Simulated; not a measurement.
# Mg2O8S2, PBE: a self-consistent calculation at fixed positions

Program: an electronic-structure code (development build), plane waves with its own PAW datasets. The cell is a crystal's, with a point defect. It was generated, and needn't be a real material.

## Input

Lengths are in Å, energies in eV and positions fractional. Keys for the starting density, mixing and convergence are left out.

```yaml
crystal:
  lattice:
    - [2.625755, 3.990132, 0.008567]
    - [2.611155, -3.980547, -0.004044]
    - [-0.005678, -0.010394, -6.564918]
  atoms:
    - { symbol: Mg, position: [0.99906, 0.985908, 0.005658] }
    - { symbol: Mg, position: [0.009618, 0.997297, 0.501969] }
    - { symbol: O, position: [0.364964, 0.632457, 0.752588] }
    - { symbol: S, position: [0.637857, 0.381825, 0.246811] }
    - { symbol: S, position: [0.249844, 0.749256, 0.942337] }
    - { symbol: O, position: [0.746686, 0.259015, 0.429198] }
    - { symbol: O, position: [0.734578, 0.256673, 0.06374] }
    - { symbol: O, position: [0.259038, 0.756787, 0.563927] }
    - { symbol: O, position: [0.720659, 0.778682, 0.736692] }
    - { symbol: O, position: [0.266538, 0.216845, 0.250045] }
    - { symbol: O, position: [0.773292, 0.699271, 0.252862] }
    - { symbol: O, position: [0.2131, 0.281977, 0.742395] }
kpoints:
  mp_grid: { grid: [4, 4, 3], shift: [0.5, 0.5, 0.5] }
magnetization:
  spin_polarized: false
scf:
  occupations: { method: fermi_dirac }
  lower_state_search: "off"
hamiltonian:
  pseudopotentials: { kind: paw }
  xc: pbe
basis:
  ecutwfc: 420
```

## Result

- Free energy: -10177.4530 eV per cell, -848.1211 eV per atom (its zero depends on the PAW datasets)
- Energy extrapolated to zero smearing: -10177.4078 eV per cell
- Valence electrons: 80
- k-points at the start of the run: 24
- Spin: not polarised

Electrons near each atom are the smooth valence density's integral over a sphere (radii in Å: Mg 1.40, O 0.95, S 1.32). The spheres may overlap, only waves up to 11 Å⁻¹ are summed, and the values aren't ionic charges.

| Atom | Electrons |
|---|---|
| Mg 1 | 9.74 |
| Mg 2 | 9.53 |
| O 3 | 5.85 |
| S 4 | 9.78 |
| S 5 | 6.22 |
| O 6 | 5.90 |
| O 7 | 5.92 |
| O 8 | 5.55 |
| O 9 | 5.56 |
| O 10 | 5.82 |
| O 11 | 6.11 |
| O 12 | 5.58 |

Long-wave Fourier components of the smooth valence density, as the integral over the cell of the density times exp(-iG·r), in electrons:

| h k l | d, Å | Re | Im |
|---|---|---|---|
| 0 0 1 | 6.565 | -1.15 | -0.19 |
| 1 0 0 | 4.384 | 10.2 | 0.07 |
| 0 1 0 | 4.369 | 9.26 | 0.35 |
| 1 -1 0 | 3.985 | 14.6 | -0.98 |
| 1 0 -1 | 3.651 | -12.7 | 2.56 |
| 1 0 1 | 3.640 | 12.4 | 0.58 |
| 0 1 1 | 3.638 | -12.8 | -1.30 |
| 0 1 -1 | 3.637 | 12.3 | -0.87 |
| 1 -1 -1 | 3.412 | 15.2 | -0.97 |
| 1 -1 1 | 3.402 | -13.7 | -0.24 |
| 0 0 2 | 3.282 | 1.10 | -2.76 |
| 1 0 -2 | 2.632 | 17.4 | 2.17 |
| 0 1 2 | 2.625 | 19.1 | -2.56 |
| 0 1 -2 | 2.624 | 15.6 | -0.70 |

This state isn't known to be the ground state.
